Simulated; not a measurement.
# Tm3In3Rh3, r2SCAN: a self-consistent calculation at fixed positions

Program: an electronic-structure code (development build), plane waves with its own PAW datasets. The cell is a known structure type with other elements put in, at an estimated volume. It was generated, and needn't be a real material.

## Input

Lengths are in Å, energies in eV and positions fractional. Keys for the starting density, mixing and convergence are left out.

```yaml
crystal:
  lattice:
    - [7.54961253, 0.0, 0.0]
    - [-3.77480677, 6.53815679, 0.0]
    - [0.0, 0.0, 3.88362564]
  atoms:
    - { symbol: Tm, position: [0.59458, 0.0, 0.5], spin: 2.0 }
    - { symbol: Tm, position: [0.40542, 0.40542, 0.5], spin: 2.0 }
    - { symbol: Tm, position: [0.0, 0.59458, 0.5], spin: 2.0 }
    - { symbol: In, position: [0.25803, 0.0, 0.0], spin: 0.0 }
    - { symbol: In, position: [0.74197, 0.74197, 0.0], spin: 0.0 }
    - { symbol: In, position: [0.0, 0.25803, 0.0], spin: 0.0 }
    - { symbol: Rh, position: [0.3333, 0.6667, 0.0], spin: 1.0 }
    - { symbol: Rh, position: [0.6667, 0.3333, 0.0], spin: 1.0 }
    - { symbol: Rh, position: [0.0, 0.0, 0.5], spin: 1.0 }
kpoints:
  mp_grid: { grid: [3, 3, 5], shift: [0.0, 0.0, 0.5] }
magnetization:
  spin_polarized: true
scf:
  occupations: { method: fermi_dirac }
hamiltonian:
  pseudopotentials: { kind: paw }
  xc: r2scan
basis:
  ecutwfc: 500
```

## Result

- Free energy: -74856.9539 eV per cell, -8317.4393 eV per atom (its zero depends on the PAW datasets)
- Energy extrapolated to zero smearing: -74856.7830 eV per cell
- Valence electrons: 159
- k-points at the start of the run: 23 (the crystal's symmetry wasn't imposed)
- Spin: collinear
- Total spin moment of the cell: about 5.0 μB

Electrons near each atom are the smooth valence density's integral over a sphere (radii in Å: Tm 1.40, In 1.40, Rh 1.40). The spheres may overlap, only waves up to 11 Å⁻¹ are summed, and the values aren't ionic charges. The spin moments are the program's own, from other spheres that don't overlap.

| Atom | Electrons | Spin moment, μB |
|---|---|---|
| Tm 1 | 20.76 | 1.66 |
| Tm 2 | 20.76 | 1.66 |
| Tm 3 | 20.76 | 1.66 |
| In 4 | 11.63 | 0.00 |
| In 5 | 11.63 | 0.00 |
| In 6 | 11.63 | 0.00 |
| Rh 7 | 16.30 | 0.01 |
| Rh 8 | 16.30 | 0.01 |
| Rh 9 | 16.41 | 0.01 |

Long-wave Fourier components of the smooth valence density, as its integral over the cell times exp(-iG·r), in electrons:

| h k l | d, Å | Re | Im |
|---|---|---|---|
| 0 1 0 | 6.538 | -3.42 | 0.00 |
| 1 -1 0 | 6.538 | -3.44 | 0.00 |
| 1 0 0 | 6.538 | -3.42 | 0.00 |
| 0 0 1 | 3.884 | -13.0 | 0.00 |
| 1 -2 0 | 3.775 | 5.56 | 17.1 |
| 1 1 0 | 3.775 | 5.56 | 17.1 |
| 2 -1 0 | 3.775 | 5.56 | -17.1 |
| 0 1 1 | 3.339 | -5.14 | 0.00 |
| 0 1 -1 | 3.339 | -5.14 | 0.00 |
| 1 -1 1 | 3.339 | -5.16 | 0.00 |
| 1 -1 -1 | 3.339 | -5.15 | 0.00 |
| 1 0 1 | 3.339 | -5.14 | 0.00 |
| 1 0 -1 | 3.339 | -5.14 | 0.00 |
| 0 2 0 | 3.269 | 20.6 | 0.00 |

This state isn't known to be the ground state. An open f shell has many self-consistent states, and a run often ends in a higher one.
